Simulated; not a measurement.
# CH4, a composed functional: a self-consistent calculation at fixed positions

Program: an electronic-structure code (development build), plane waves with its own PAW datasets. The system is an isolated atom, molecule or cluster in a periodic box.

## Input

Lengths are in Å, energies in eV and positions fractional. Keys for the starting density, mixing and convergence are left out.

```yaml
crystal:
  lattice:
    - [12.580195, 0.0, 0.0]
    - [0.0, 12.501351, 0.0]
    - [0.0, 0.0, 12.501294]
  atoms:
    - { symbol: C, position: [0.507351718, 0.50850218, 0.518250376] }
    - { symbol: H, position: [0.430893109, 0.526547536, 0.566387335] }
    - { symbol: H, position: [0.540663965, 0.433610676, 0.548935073] }
    - { symbol: H, position: [0.569106891, 0.566389324, 0.545955781] }
    - { symbol: H, position: [0.494715567, 0.510588947, 0.433612665] }
kpoints:
  mp_grid: { grid: [1, 1, 1], shift: [0, 0, 0] }
magnetization:
  spin_polarized: false
scf:
  occupations: { method: fixed }
hamiltonian:
  pseudopotentials: { kind: paw }
  xc: { preset: r2scan0, exx: 0.232 }
basis:
  ecutwfc: 500
```

## Result

- Free energy: -316.4444 eV per cell, -63.2889 eV per atom (its zero depends on the PAW datasets)
- Valence electrons: 8
- k-points at the start of the run: 1
- Spin: not polarised

Electrons near each atom are the smooth valence density's integral over a sphere (radii in Å: C 1.06, H 0.66). The spheres may overlap, only waves up to 11 Å⁻¹ are summed, and the values aren't ionic charges.

| Atom | Electrons |
|---|---|
| C 1 | 4.52 |
| H 2 | 0.80 |
| H 3 | 0.87 |
| H 4 | 0.85 |
| H 5 | 0.90 |

Long-wave Fourier components of the smooth valence density, as its integral over the cell times exp(-iG·r), in electrons:

| h k l | d, Å | Re | Im |
|---|---|---|---|
| 1 0 0 | 12.580 | -7.57 | 0.39 |
| 0 1 0 | 12.501 | -7.59 | 0.43 |
| 0 0 1 | 12.501 | -7.51 | 1.01 |
| 1 1 0 | 8.867 | 7.18 | -0.72 |
| 1 -1 0 | 8.867 | 7.20 | 0.05 |
| 1 0 1 | 8.867 | 7.07 | -1.30 |
| 1 0 -1 | 8.867 | 7.17 | 0.54 |
| 0 1 1 | 8.840 | 7.08 | -1.34 |
| 0 1 -1 | 8.840 | 7.19 | 0.53 |
| 1 1 1 | 7.233 | -6.66 | 1.55 |
| 1 1 -1 | 7.233 | -6.83 | -0.17 |
| 1 -1 1 | 7.233 | -6.78 | 0.82 |
| 1 -1 -1 | 7.233 | -6.77 | -0.88 |
| 2 0 0 | 6.290 | 6.42 | -0.70 |

This state isn't known to be the ground state.
